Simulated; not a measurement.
# Na5Fe2Sb4O2, r2SCAN: a self-consistent calculation at fixed positions

Program: an electronic-structure code (development build), plane waves with its own PAW datasets. The cell is a known structure type with other elements put in, at an estimated volume. It was generated, and needn't be a real material.

## Input

Lengths are in Å, energies in eV and positions fractional. Keys for the starting density, mixing and convergence are left out.

```yaml
crystal:
  lattice:
    - [0.0, 4.37469244, 0.0]
    - [7.65542378, -2.18734672, 0.0]
    - [-0.30639466, 2.18734672, -8.00377332]
  atoms:
    - { symbol: Na, position: [0.02659, 0.3501, 0.29692] }
    - { symbol: Na, position: [0.97341, 0.6499, 0.70308] }
    - { symbol: Na, position: [0.2997, 0.94944, 0.35004] }
    - { symbol: Na, position: [0.7003, 0.05056, 0.64996] }
    - { symbol: Na, position: [0.0, 0.0, 0.0] }
    - { symbol: Fe, position: [0.26114, 0.39981, 0.87753] }
    - { symbol: Fe, position: [0.73886, 0.60019, 0.12247] }
    - { symbol: Sb, position: [0.36548, 0.72058, 0.98962] }
    - { symbol: Sb, position: [0.63452, 0.27942, 0.01038] }
    - { symbol: Sb, position: [0.39272, 0.35212, 0.56668] }
    - { symbol: Sb, position: [0.60728, 0.64788, 0.43332] }
    - { symbol: O, position: [0.1297, 0.9462, 0.6868] }
    - { symbol: O, position: [0.8703, 0.0538, 0.3132] }
kpoints:
  mp_grid: { grid: [5, 3, 3], shift: [0.0, 0.5, 0.5] }
magnetization:
  spin_polarized: false
scf:
  occupations: { method: gaussian, width: 0.2817 }
  lower_state_search: "off"
hamiltonian:
  pseudopotentials: { kind: paw }
  xc: r2scan
basis:
  ecutwfc: 500
```

## Result

- Free energy: -43545.7942 eV per cell, -3349.6765 eV per atom (its zero depends on the PAW datasets)
- Energy extrapolated to zero smearing: -43545.6143 eV per cell
- Valence electrons: 149
- k-points at the start of the run: 23
- Spin: not polarised

Electrons near each atom are the smooth valence density's integral over a sphere (radii in Å: Na 1.40, Fe 1.40, Sb 1.40, O 0.95). The spheres may overlap, only waves up to 11 Å⁻¹ are summed, and the values aren't ionic charges.

| Atom | Electrons |
|---|---|
| Na 1 | 8.38 |
| Na 2 | 8.38 |
| Na 3 | 8.33 |
| Na 4 | 8.33 |
| Na 5 | 8.34 |
| Fe 6 | 15.60 |
| Fe 7 | 15.60 |
| Sb 8 | 13.19 |
| Sb 9 | 13.19 |
| Sb 10 | 13.23 |
| Sb 11 | 13.23 |
| O 12 | 5.48 |
| O 13 | 5.48 |

Long-wave Fourier components of the smooth valence density, as its integral over the cell times exp(-iG·r), in electrons:

| h k l | d, Å | Re | Im |
|---|---|---|---|
| 0 0 1 | 8.004 | 13.1 | 0.00 |
| 0 1 0 | 7.650 | -20.0 | 0.00 |
| 0 1 -1 | 5.639 | -16.6 | 0.00 |
| 0 1 1 | 5.427 | -3.62 | 0.00 |
| 1 0 0 | 4.079 | -8.70 | 0.00 |
| 1 -1 1 | 4.079 | -8.70 | 0.00 |
| 1 0 1 | 4.058 | 21.1 | 0.00 |
| 1 -1 0 | 4.058 | 21.1 | 0.00 |
| 0 0 2 | 4.002 | 19.9 | 0.00 |
| 0 2 0 | 3.825 | 5.05 | 0.00 |
| 0 1 -2 | 3.603 | -14.0 | 0.00 |
| 0 2 -1 | 3.504 | 0.59 | 0.00 |
| 0 1 2 | 3.491 | -4.28 | 0.00 |
| 0 2 1 | 3.401 | -18.9 | 0.00 |

This state isn't known to be the ground state.
